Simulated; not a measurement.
# Co2O4Fe2, r2SCAN +U: a self-consistent calculation at fixed positions

Program: an electronic-structure code (development build), plane waves with its own PAW datasets. The cell is a known structure type with other elements put in, at an estimated volume. It was generated, and needn't be a real material.

## Input

Lengths are in Å, energies in eV and positions fractional. Keys for the starting density, mixing and convergence are left out.

```yaml
crystal:
  lattice:
    - [1.41308578, 2.44753373, 0.0]
    - [-1.41308578, 2.44753373, 0.0]
    - [0.0, 0.0, 10.73860599]
  atoms:
    - { symbol: Co, position: [0.3333, 0.3334, 0.25] }
    - { symbol: Co, position: [0.6666, 0.6667, 0.75] }
    - { symbol: O, position: [0.3333, 0.3334, 0.0882] }
    - { symbol: O, position: [0.6666, 0.6667, 0.5882] }
    - { symbol: O, position: [0.3333, 0.3334, 0.4118] }
    - { symbol: O, position: [0.6667, 0.6667, 0.9118] }
    - { symbol: Fe, position: [0.0, 0.0, 0.0] }
    - { symbol: Fe, position: [0.0, 0.0, 0.5] }
kpoints:
  mp_grid: { grid: [7, 7, 2], shift: [0.0, 0.0, 0.5] }
magnetization:
  spin_polarized: true
scf:
  occupations: { method: fermi_dirac }
hamiltonian:
  pseudopotentials: { kind: paw }
  xc: r2scan
  hubbard:
    projectors: all-electron-ortho-atomic
    sites:
      - { species: Co, l: d, u_eff: 5.64 }
      - { species: Fe, l: d, u_eff: 3.41 }
total_charge: 1
basis:
  ecutwfc: 500
```

## Result

- Free energy: -21515.0682 eV per cell, -2689.3835 eV per atom (its zero depends on the PAW datasets)
- Energy extrapolated to zero smearing: -21515.0516 eV per cell
- Valence electrons: 89
- k-points at the start of the run: 49
- Spin: collinear
- Total spin moment of the cell: about 5.0 μB

Electrons near each atom are the smooth valence density's integral over a sphere (radii in Å: Co 1.39, O 0.95, Fe 1.40). The spheres may overlap, only waves up to 11 Å⁻¹ are summed, and the values aren't ionic charges. The spin moments are the program's own, from other spheres that don't overlap.

| Atom | Electrons | Spin moment, μB |
|---|---|---|
| Co 1 | 17.27 | -2.09 |
| Co 2 | 17.27 | -2.09 |
| O 3 | 6.00 | 0.23 |
| O 4 | 6.00 | 0.23 |
| O 5 | 6.00 | 0.23 |
| O 6 | 6.00 | 0.23 |
| Fe 7 | 16.99 | 3.94 |
| Fe 8 | 16.99 | 3.94 |

Long-wave Fourier components of the smooth valence density, as its integral over the cell times exp(-iG·r), in electrons:

| h k l | d, Å | Re | Im |
|---|---|---|---|
| 0 0 2 | 5.369 | 7.43 | 0.00 |
| 0 0 4 | 2.685 | 34.5 | 0.00 |
| 0 1 0 | 2.447 | 0.80 | 0.01 |
| 1 0 0 | 2.447 | 0.80 | 0.00 |
| 1 1 0 | 2.447 | 0.80 | 0.00 |
| 0 1 1 | 2.386 | -25.8 | 0.01 |
| 0 1 -1 | 2.386 | 25.8 | -0.01 |
| 1 0 1 | 2.386 | -25.8 | -0.01 |
| 1 0 -1 | 2.386 | 25.8 | 0.01 |
| 1 1 1 | 2.386 | 25.8 | 0.00 |
| 1 1 -1 | 2.386 | -25.8 | 0.00 |
| 0 1 2 | 2.227 | 25.6 | 0.00 |
| 0 1 -2 | 2.227 | 25.6 | 0.00 |
| 1 0 2 | 2.227 | 25.6 | 0.00 |

This state isn't known to be the ground state.
